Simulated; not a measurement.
# V2Cr4O8, a composed functional: a self-consistent calculation at fixed positions

Program: an electronic-structure code (development build), plane waves with its own PAW datasets. The cell is a known structure type with other elements put in, at an estimated volume. It was generated, and needn't be a real material.

## Input

Lengths are in Å, energies in eV and positions fractional. Keys for the starting density, mixing and convergence are left out.

```yaml
crystal:
  lattice:
    - [0.0, 5.59554862, 0.0]
    - [5.59554862, 0.0, 0.0]
    - [2.79777381, 2.79777381, -4.51594584]
  atoms:
    - { symbol: V, position: [0.0, 0.0, 0.0] }
    - { symbol: V, position: [0.75, 0.25, 0.5] }
    - { symbol: Cr, position: [0.875, 0.625, 0.75] }
    - { symbol: Cr, position: [0.375, 0.625, 0.25] }
    - { symbol: Cr, position: [0.375, 0.625, 0.75] }
    - { symbol: Cr, position: [0.375, 0.125, 0.25] }
    - { symbol: O, position: [0.613, 0.386, 0.228] }
    - { symbol: O, position: [0.136, 0.409, 0.728] }
    - { symbol: O, position: [0.159, 0.386, 0.228] }
    - { symbol: O, position: [0.136, 0.863, 0.728] }
    - { symbol: O, position: [0.137, 0.864, 0.272] }
    - { symbol: O, position: [0.614, 0.387, 0.772] }
    - { symbol: O, position: [0.591, 0.864, 0.272] }
    - { symbol: O, position: [0.614, 0.841, 0.772] }
kpoints:
  mp_grid: { grid: [4, 4, 4], shift: [0.0, 0.0, 0.5] }
magnetization:
  spin_polarized: false
scf:
  occupations: { method: fermi_dirac, width: 0.0541 }
  lower_state_search: "off"
hamiltonian:
  pseudopotentials: { kind: paw }
  xc:
    exchange: { pbe: { weight: 1.0, kappa: 0.476, mu: 0.1943 } }
    correlation: { pbe: { weight: 1.0, beta: 0.0568 } }
basis:
  ecutwfc: 420
```

## Result

- Free energy: -23786.7694 eV per cell, -1699.0550 eV per atom (its zero depends on the PAW datasets)
- Energy extrapolated to zero smearing: -23786.6611 eV per cell
- Valence electrons: 130
- k-points at the start of the run: 11
- Spin: not polarised

Electrons near each atom are the smooth valence density's integral over a sphere (radii in Å: V 1.40, Cr 1.40, O 0.95). The spheres may overlap, only waves up to 11 Å⁻¹ are summed, and the values aren't ionic charges.

| Atom | Electrons |
|---|---|
| V 1 | 12.65 |
| V 2 | 12.65 |
| Cr 3 | 14.56 |
| Cr 4 | 14.56 |
| Cr 5 | 14.56 |
| Cr 6 | 14.56 |
| O 7 | 5.78 |
| O 8 | 5.78 |
| O 9 | 5.78 |
| O 10 | 5.78 |
| O 11 | 5.78 |
| O 12 | 5.78 |
| O 13 | 5.78 |
| O 14 | 5.78 |

Long-wave Fourier components of the smooth valence density, as its integral over the cell times exp(-iG·r), in electrons:

| h k l | d, Å | Re | Im |
|---|---|---|---|
| 0 1 1 | 4.757 | -9.14 | -9.14 |
| 1 0 1 | 4.757 | -9.14 | 9.14 |
| 0 1 0 | 4.757 | -9.14 | 9.14 |
| 1 0 0 | 4.757 | -9.14 | -9.14 |
| 1 1 2 | 2.976 | 17.1 | 0.00 |
| 1 1 0 | 2.976 | 17.1 | 0.00 |
| 1 -1 1 | 2.976 | 17.1 | 0.00 |
| 1 -1 -1 | 2.976 | 17.1 | 0.00 |
| 0 2 1 | 2.798 | 16.5 | 0.00 |
| 2 0 1 | 2.798 | 16.5 | 0.00 |
| 0 1 2 | 2.651 | 19.0 | -19.0 |
| 0 1 -1 | 2.651 | 19.0 | 19.0 |
| 1 0 2 | 2.651 | 19.0 | 19.0 |
| 1 0 -1 | 2.651 | 19.0 | -19.0 |

This state isn't known to be the ground state.
